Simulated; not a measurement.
# Pt4Si4Y2, PBE: a self-consistent calculation at fixed positions

Program: an electronic-structure code (development build), plane waves with its own PAW datasets. The cell is a known structure type with other elements put in, then strained and with its atoms displaced. It was generated, and needn't be a real material.

## Input

Lengths are in Å, energies in eV and positions fractional. Keys for the starting density, mixing and convergence are left out.

```yaml
crystal:
  lattice:
    - [4.319703, 0.002251, 0.021307]
    - [0.002251, 4.180892, 0.005571]
    - [0.049984, 0.013069, 9.913108]
  atoms:
    - { symbol: Pt, position: [0.020326, 0.00375, 0.994606] }
    - { symbol: Pt, position: [0.500583, 0.498998, 0.014876] }
    - { symbol: Si, position: [0.02211, 0.003086, 0.498795] }
    - { symbol: Si, position: [0.497913, 0.519924, 0.51103] }
    - { symbol: Pt, position: [0.02155, 0.495404, 0.375094] }
    - { symbol: Pt, position: [0.473233, 0.996545, 0.618607] }
    - { symbol: Si, position: [0.011557, 0.48552, 0.128458] }
    - { symbol: Si, position: [0.507367, 0.002332, 0.865691] }
    - { symbol: "Y", position: [0.984904, 0.483135, 0.741914] }
    - { symbol: "Y", position: [0.517809, 0.967507, 0.245459] }
kpoints:
  mp_grid: { grid: [4, 4, 2], shift: [0.0, 0.5, 0.0] }
magnetization:
  spin_polarized: false
scf:
  occupations: { method: fermi_dirac }
  lower_state_search: "off"
hamiltonian:
  pseudopotentials: { kind: paw }
  xc: pbe
basis:
  ecutwfc: 420
```

## Result

- Free energy: -60342.9614 eV per cell, -6034.2961 eV per atom (its zero depends on the PAW datasets)
- Energy extrapolated to zero smearing: -60342.8802 eV per cell
- Valence electrons: 110
- k-points at the start of the run: 16
- Spin: not polarised

Electrons near each atom are the smooth valence density's integral over a sphere (radii in Å: Pt 1.40, Si 1.40, Y 1.40). The spheres may overlap, only waves up to 11 Å⁻¹ are summed, and the values aren't ionic charges.

| Atom | Electrons |
|---|---|
| Pt 1 | 17.15 |
| Pt 2 | 17.16 |
| Si 3 | 3.78 |
| Si 4 | 3.78 |
| Pt 5 | 17.27 |
| Pt 6 | 17.44 |
| Si 7 | 3.83 |
| Si 8 | 3.61 |
| Y 9 | 8.81 |
| Y 10 | 8.80 |

Long-wave Fourier components of the smooth valence density, as its integral over the cell times exp(-iG·r), in electrons:

| h k l | d, Å | Re | Im |
|---|---|---|---|
| 0 0 1 | 9.913 | 6.98 | -1.22 |
| 0 0 2 | 4.956 | 19.1 | -3.31 |
| 1 0 0 | 4.319 | -0.05 | -4.85 |
| 0 1 0 | 4.181 | -0.10 | 0.18 |
| 1 0 1 | 3.974 | 0.02 | -4.41 |
| 1 0 -1 | 3.946 | -0.48 | 7.43 |
| 0 1 1 | 3.856 | 1.66 | 8.70 |
| 0 1 -1 | 3.849 | -1.34 | -9.87 |
| 0 0 3 | 3.304 | 34.2 | -0.98 |
| 1 0 2 | 3.273 | -1.08 | 20.4 |
| 1 0 -2 | 3.240 | -0.39 | -26.3 |
| 0 1 2 | 3.200 | 1.63 | -17.8 |
| 0 1 -2 | 3.192 | 0.55 | 16.3 |
| 1 1 0 | 3.006 | -10.0 | -4.34 |

This state isn't known to be the ground state.
